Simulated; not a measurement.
# Cd2Ge2Re2, PBE: a self-consistent calculation at fixed positions

Program: an electronic-structure code (development build), plane waves with its own PAW datasets. The cell is a known structure type with other elements put in, at an estimated volume. It was generated, and needn't be a real material.

## Input

Lengths are in Å, energies in eV and positions fractional. Keys for the starting density, mixing and convergence are left out.

```yaml
crystal:
  lattice:
    - [3.977242, 0.0, 0.0]
    - [0.0, 3.977242, 0.0]
    - [0.0, 0.0, 7.479987]
  atoms:
    - { symbol: Cd, position: [0.75, 0.25, 0.0] }
    - { symbol: Cd, position: [0.25, 0.75, 0.0] }
    - { symbol: Ge, position: [0.25, 0.25, 0.2491] }
    - { symbol: Ge, position: [0.75, 0.75, 0.7509] }
    - { symbol: Re, position: [0.25, 0.25, 0.6569] }
    - { symbol: Re, position: [0.75, 0.75, 0.3431] }
kpoints:
  mp_grid: { grid: [5, 5, 3], shift: [0.0, 0.0, 0.0] }
magnetization:
  spin_polarized: false
scf:
  occupations: { method: fermi_dirac }
  lower_state_search: "off"
hamiltonian:
  pseudopotentials: { kind: paw }
  xc: pbe
basis:
  ecutwfc: 420
```

## Result

- Free energy: -46827.1648 eV per cell, -7804.5275 eV per atom (its zero depends on the PAW datasets)
- Energy extrapolated to zero smearing: -46827.0164 eV per cell
- Valence electrons: 98
- k-points at the start of the run: 12
- Spin: not polarised

Electrons near each atom are the smooth valence density's integral over a sphere (radii in Å: Cd 1.40, Ge 1.40, Re 1.40). The spheres may overlap, only waves up to 11 Å⁻¹ are summed, and the values aren't ionic charges.

| Atom | Electrons |
|---|---|
| Cd 1 | 18.97 |
| Cd 2 | 18.97 |
| Ge 3 | 12.93 |
| Ge 4 | 12.93 |
| Re 5 | 13.11 |
| Re 6 | 13.11 |

Long-wave Fourier components of the smooth valence density, as its integral over the cell times exp(-iG·r), in electrons:

| h k l | d, Å | Re | Im |
|---|---|---|---|
| 0 0 1 | 7.480 | 22.3 | 0.00 |
| 0 0 2 | 3.740 | 1.07 | 0.00 |
| 0 1 1 | 3.512 | -5.06 | 0.00 |
| 0 1 -1 | 3.512 | 5.06 | 0.00 |
| 1 0 1 | 3.512 | -5.06 | 0.00 |
| 1 0 -1 | 3.512 | 5.06 | 0.00 |
| 1 1 0 | 2.812 | -8.01 | 0.00 |
| 1 -1 0 | 2.812 | 8.01 | 0.00 |
| 0 1 2 | 2.725 | -13.6 | 0.00 |
| 0 1 -2 | 2.725 | 13.6 | 0.00 |
| 1 0 2 | 2.725 | -13.6 | 0.00 |
| 1 0 -2 | 2.725 | 13.6 | 0.00 |
| 1 1 1 | 2.632 | 31.9 | 0.00 |
| 1 1 -1 | 2.632 | 31.9 | 0.00 |

This state isn't known to be the ground state.
